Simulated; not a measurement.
# Zn4Cd4Br4S4, a composed functional: a self-consistent calculation at fixed positions

Program: an electronic-structure code (development build), plane waves with its own PAW datasets. The cell is a known structure type with other elements put in, at an estimated volume. It was generated, and needn't be a real material.

## Input

Lengths are in Å, energies in eV and positions fractional. Keys for the starting density, mixing and convergence are left out.

```yaml
crystal:
  lattice:
    - [8.804335, 0.0, 0.0]
    - [4.402168, -8.97958, 0.0]
    - [0.0, 0.0, -4.507927]
  atoms:
    - { symbol: Zn, position: [0.7382, 0.0, 0.5] }
    - { symbol: Zn, position: [0.2618, 0.0, 0.5] }
    - { symbol: Zn, position: [0.8529, 0.2942, 0.5] }
    - { symbol: Zn, position: [0.1471, 0.7058, 0.5] }
    - { symbol: Cd, position: [0.5736, 0.2794, 0.0] }
    - { symbol: Cd, position: [0.4264, 0.7206, 0.0] }
    - { symbol: Cd, position: [0.853, 0.7206, 0.0] }
    - { symbol: Cd, position: [0.147, 0.2794, 0.0] }
    - { symbol: Br, position: [0.7525, 0.495, 0.0] }
    - { symbol: Br, position: [0.2475, 0.505, 0.0] }
    - { symbol: Br, position: [0.5, 0.0, 0.0] }
    - { symbol: Br, position: [0.0, 0.0, 0.0] }
    - { symbol: S, position: [0.6078, 0.2586, 0.5] }
    - { symbol: S, position: [0.3922, 0.7414, 0.5] }
    - { symbol: S, position: [0.8664, 0.7414, 0.5] }
    - { symbol: S, position: [0.1336, 0.2586, 0.5] }
kpoints:
  mp_grid: { grid: [3, 2, 4], shift: [0.0, 0.0, 0.5] }
magnetization:
  spin_polarized: false
scf:
  occupations: { method: fermi_dirac, width: 0.0331 }
  lower_state_search: "off"
hamiltonian:
  pseudopotentials: { kind: paw }
  xc: { exchange: r2scan, correlation: pbesol }
basis:
  ecutwfc: 500
```

## Result

- Free energy: -61263.5056 eV per cell, -3828.9691 eV per atom (its zero depends on the PAW datasets)
- Energy extrapolated to zero smearing: -61263.4882 eV per cell
- Valence electrons: 180
- k-points at the start of the run: 8
- Spin: not polarised

Electrons near each atom are the smooth valence density's integral over a sphere (radii in Å: Zn 1.40, Cd 1.40, Br 1.40, S 1.32). The spheres may overlap, only waves up to 11 Å⁻¹ are summed, and the values aren't ionic charges.

| Atom | Electrons |
|---|---|
| Zn 1 | 11.10 |
| Zn 2 | 11.10 |
| Zn 3 | 11.09 |
| Zn 4 | 11.09 |
| Cd 5 | 18.98 |
| Cd 6 | 18.98 |
| Cd 7 | 18.98 |
| Cd 8 | 18.98 |
| Br 9 | 6.16 |
| Br 10 | 6.16 |
| Br 11 | 6.12 |
| Br 12 | 6.05 |
| S 13 | 5.67 |
| S 14 | 5.67 |
| S 15 | 5.67 |
| S 16 | 5.67 |

Long-wave Fourier components of the smooth valence density, as its integral over the cell times exp(-iG·r), in electrons:

| h k l | d, Å | Re | Im |
|---|---|---|---|
| 0 1 0 | 8.980 | 1.46 | 0.00 |
| 1 0 0 | 7.905 | -0.05 | 0.00 |
| 1 1 0 | 7.905 | -0.05 | 0.00 |
| 1 -1 0 | 4.950 | -6.40 | 0.00 |
| 1 2 0 | 4.950 | -6.40 | 0.00 |
| 0 0 1 | 4.508 | 28.0 | 0.00 |
| 0 2 0 | 4.490 | -55.9 | 0.00 |
| 2 1 0 | 4.402 | -55.8 | 0.00 |
| 0 1 1 | 4.029 | -24.5 | 0.00 |
| 0 1 -1 | 4.029 | -24.5 | 0.00 |
| 2 0 0 | 3.953 | -12.9 | 0.00 |
| 2 2 0 | 3.953 | -12.9 | 0.00 |
| 1 0 1 | 3.916 | -18.0 | 0.00 |
| 1 0 -1 | 3.916 | -18.0 | 0.00 |

This state isn't known to be the ground state.
